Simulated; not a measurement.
# N6B2Sc2, a composed functional: a self-consistent calculation at fixed positions

Program: an electronic-structure code (development build), plane waves with its own PAW datasets. The cell is a known structure type with other elements put in, then strained and with its atoms displaced. It was generated, and needn't be a real material.

## Input

Lengths are in Å, energies in eV and positions fractional. Keys for the starting density, mixing and convergence are left out.

```yaml
crystal:
  lattice:
    - [4.62336, 0.10135, -0.052133]
    - [-2.223908, 4.160087, 0.017869]
    - [-2.338281, 1.34277, 5.035055]
  atoms:
    - { symbol: "N", position: [0.95179, 0.739666, 0.755] }
    - { symbol: "N", position: [0.276537, 0.498745, 0.750967] }
    - { symbol: "N", position: [0.553721, 0.037113, 0.758169] }
    - { symbol: "N", position: [0.034757, 0.23496, 0.254426] }
    - { symbol: "N", position: [0.737838, 0.52946, 0.273837] }
    - { symbol: "N", position: [0.458955, 0.953966, 0.260249] }
    - { symbol: B, position: [0.24987, 0.736159, 0.776216] }
    - { symbol: B, position: [0.760732, 0.261546, 0.245121] }
    - { symbol: Sc, position: [0.00369, 0.979284, 0.009716] }
    - { symbol: Sc, position: [0.515882, 0.497673, 0.51078] }
kpoints:
  mp_grid: { grid: [5, 5, 4], shift: [0.5, 0.5, 0.0] }
magnetization:
  spin_polarized: false
scf:
  occupations: { method: fermi_dirac }
  lower_state_search: "off"
hamiltonian:
  pseudopotentials: { kind: paw }
  xc: { exchange: b88, correlation: lda }
basis:
  ecutwfc: 420
```

## Result

- Free energy: -6994.5799 eV per cell, -699.4580 eV per atom (its zero depends on the PAW datasets)
- Energy extrapolated to zero smearing: -6994.4605 eV per cell
- Valence electrons: 58
- k-points at the start of the run: 51
- Spin: not polarised

Electrons near each atom are the smooth valence density's integral over a sphere (radii in Å: N 1.02, B 1.15, Sc 1.40). The spheres may overlap, only waves up to 11 Å⁻¹ are summed, and the values aren't ionic charges.

| Atom | Electrons |
|---|---|
| N 1 | 5.15 |
| N 2 | 5.14 |
| N 3 | 4.94 |
| N 4 | 5.11 |
| N 5 | 5.09 |
| N 6 | 4.93 |
| B 7 | 5.46 |
| B 8 | 5.03 |
| Sc 9 | 10.23 |
| Sc 10 | 10.43 |

Long-wave Fourier components of the smooth valence density, as its integral over the cell times exp(-iG·r), in electrons:

| h k l | d, Å | Re | Im |
|---|---|---|---|
| 0 0 1 | 5.011 | -0.30 | 0.08 |
| 0 1 0 | 4.056 | -0.50 | 1.89 |
| 1 0 0 | 3.956 | -0.71 | 1.29 |
| 1 -1 -1 | 3.863 | 0.01 | 0.68 |
| 0 1 1 | 3.667 | 6.79 | -0.35 |
| 1 0 -1 | 3.649 | 8.10 | -0.14 |
| 1 -1 0 | 3.491 | 7.16 | -1.31 |
| 0 1 -1 | 2.808 | 19.0 | 2.37 |
| 1 -1 -2 | 2.756 | 16.5 | 0.02 |
| 1 0 1 | 2.749 | 16.9 | -2.33 |
| 0 0 2 | 2.505 | -8.61 | 0.79 |
| 1 0 -2 | 2.455 | 0.94 | 0.32 |
| 1 1 0 | 2.445 | 6.35 | -0.03 |
| 0 1 2 | 2.442 | -0.38 | -0.22 |

This state isn't known to be the ground state.
